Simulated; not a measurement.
# N2H4Ho, r2SCAN: a self-consistent calculation at fixed positions

Program: an electronic-structure code (development build), plane waves with its own PAW datasets. The cell is a crystal's, with a point defect. It was generated, and needn't be a real material.

## Input

Lengths are in Å, energies in eV and positions fractional. Keys for the starting density, mixing and convergence are left out.

```yaml
crystal:
  lattice:
    - [0.027899, 3.412855, -0.033084]
    - [3.600861, 0.027899, 0.074796]
    - [1.691071, 1.774918, -5.722933]
  atoms:
    - { symbol: "N", position: [0.362339, 0.344099, 0.297245] }
    - { symbol: "N", position: [0.695468, 0.629853, 0.686526] }
    - { symbol: H, position: [0.154688, 0.164229, 0.679406] }
    - { symbol: H, position: [0.873877, 0.85946, 0.29479] }
    - { symbol: Ho, position: [0.982082, 0.022127, 0.996826] }
    - { symbol: H, position: [0.499089, 0.017918, 0.997171] }
    - { symbol: H, position: [0.032145, 0.49309, 0.025891] }
kpoints:
  mp_grid: { grid: [6, 5, 3], shift: [0.5, 0.0, 0.0] }
magnetization:
  spin_polarized: false
scf:
  occupations: { method: methfessel_paxton, width: 0.164 }
  lower_state_search: standard
hamiltonian:
  pseudopotentials: { kind: paw }
  xc: r2scan
basis:
  ecutwfc: 500
```

## Result

- Free energy: -12146.9828 eV per cell, -1735.2833 eV per atom (its zero depends on the PAW datasets)
- Energy extrapolated to zero smearing: -12146.9806 eV per cell
- Valence electrons: 35
- k-points at the start of the run: 45
- Spin: not polarised

Electrons near each atom are the smooth valence density's integral over a sphere (radii in Å: N 1.02, H 0.66, Ho 1.40). The spheres may overlap, only waves up to 11 Å⁻¹ are summed, and the values aren't ionic charges.

| Atom | Electrons |
|---|---|
| N 1 | 4.14 |
| N 2 | 4.13 |
| H 3 | 0.53 |
| H 4 | 0.57 |
| Ho 5 | 19.53 |
| H 6 | 0.81 |
| H 7 | 0.72 |

Long-wave Fourier components of the smooth valence density, as its integral over the cell times exp(-iG·r), in electrons:

| h k l | d, Å | Re | Im |
|---|---|---|---|
| 0 0 1 | 5.739 | 16.2 | 0.01 |
| 0 1 0 | 3.476 | 11.0 | -2.61 |
| 0 1 1 | 3.393 | 11.6 | -2.26 |
| 1 0 1 | 3.288 | 10.4 | 2.20 |
| 1 0 0 | 3.253 | 11.6 | 2.04 |
| 0 0 2 | 2.870 | 8.86 | -0.29 |
| 0 1 -1 | 2.679 | 16.6 | -1.87 |
| 1 0 2 | 2.572 | 15.8 | 1.01 |
| 0 1 2 | 2.567 | 16.2 | -0.19 |
| 1 0 -1 | 2.522 | 15.9 | 0.04 |
| 1 1 1 | 2.497 | 16.7 | -0.16 |
| 1 -1 0 | 2.456 | 15.8 | 1.65 |
| 1 1 0 | 2.302 | 7.84 | 0.08 |
| 1 -1 1 | 2.294 | 8.07 | 3.15 |

This state isn't known to be the ground state.
